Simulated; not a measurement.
# Se4Th4, a composed functional: a self-consistent calculation at fixed positions

Program: an electronic-structure code (development build), plane waves with its own PAW datasets. The cell is disordered. It was generated, and needn't be a real material.

## Input

Lengths are in Å, energies in eV and positions fractional. Keys for the starting density, mixing and convergence are left out.

```yaml
crystal:
  lattice:
    - [5.696429, 0.289982, -0.054765]
    - [-1.27573, 6.551159, -0.982785]
    - [-0.207327, -0.672174, 6.230142]
  atoms:
    - { symbol: Se, position: [0.812649, 0.801212, 0.484278] }
    - { symbol: Se, position: [0.071534, 0.927843, 0.080362] }
    - { symbol: Se, position: [0.21601, 0.225339, 0.407313] }
    - { symbol: Se, position: [0.290281, 0.214262, 0.94652] }
    - { symbol: Th, position: [0.548726, 0.757798, 0.048046] }
    - { symbol: Th, position: [0.323527, 0.856847, 0.565619] }
    - { symbol: Th, position: [0.988764, 0.489637, 0.795802] }
    - { symbol: Th, position: [0.733015, 0.346727, 0.250619] }
kpoints:
  mp_grid: { grid: [3, 3, 3], shift: [0.5, 0.0, 0.5] }
magnetization:
  spin_polarized: false
scf:
  occupations: { method: fermi_dirac }
  lower_state_search: "off"
hamiltonian:
  pseudopotentials: { kind: paw }
  xc: { exchange: r2scan, correlation: pbesol }
basis:
  ecutwfc: 500
```

## Result

- Free energy: -74981.4166 eV per cell, -9372.6771 eV per atom (its zero depends on the PAW datasets)
- Energy extrapolated to zero smearing: -74981.2857 eV per cell
- Valence electrons: 112
- k-points at the start of the run: 14
- Spin: not polarised

Electrons near each atom are the smooth valence density's integral over a sphere (radii in Å: Se 1.40, Th 1.40). The spheres may overlap, only waves up to 11 Å⁻¹ are summed, and the values aren't ionic charges.

| Atom | Electrons |
|---|---|
| Se 1 | 15.24 |
| Se 2 | 15.27 |
| Se 3 | 15.20 |
| Se 4 | 15.22 |
| Th 5 | 8.60 |
| Th 6 | 8.55 |
| Th 7 | 8.59 |
| Th 8 | 8.53 |

Long-wave Fourier components of the smooth valence density, as the integral over the cell of the density times exp(-iG·r), in electrons:

| h k l | d, Å | Re | Im |
|---|---|---|---|
| 0 1 0 | 6.466 | 14.9 | -0.17 |
| 0 0 1 | 6.061 | 2.65 | -10.9 |
| 1 0 0 | 5.629 | 13.4 | -16.7 |
| 0 1 -1 | 5.111 | 6.13 | 0.56 |
| 1 -1 0 | 4.613 | 29.6 | -16.2 |
| 1 0 -1 | 4.311 | -6.35 | -9.76 |
| 1 0 1 | 3.960 | 2.63 | -12.4 |
| 1 1 0 | 3.954 | -21.7 | -10.4 |
| 0 1 1 | 3.953 | -1.44 | -13.8 |
| 1 -1 1 | 3.883 | -4.88 | -19.6 |
| 1 1 -1 | 3.692 | 15.9 | 6.57 |
| 1 -1 -1 | 3.490 | 2.68 | 3.46 |
| 0 2 0 | 3.233 | -25.9 | 16.9 |
| 0 2 -1 | 3.208 | 5.88 | -10.6 |

This state isn't known to be the ground state.
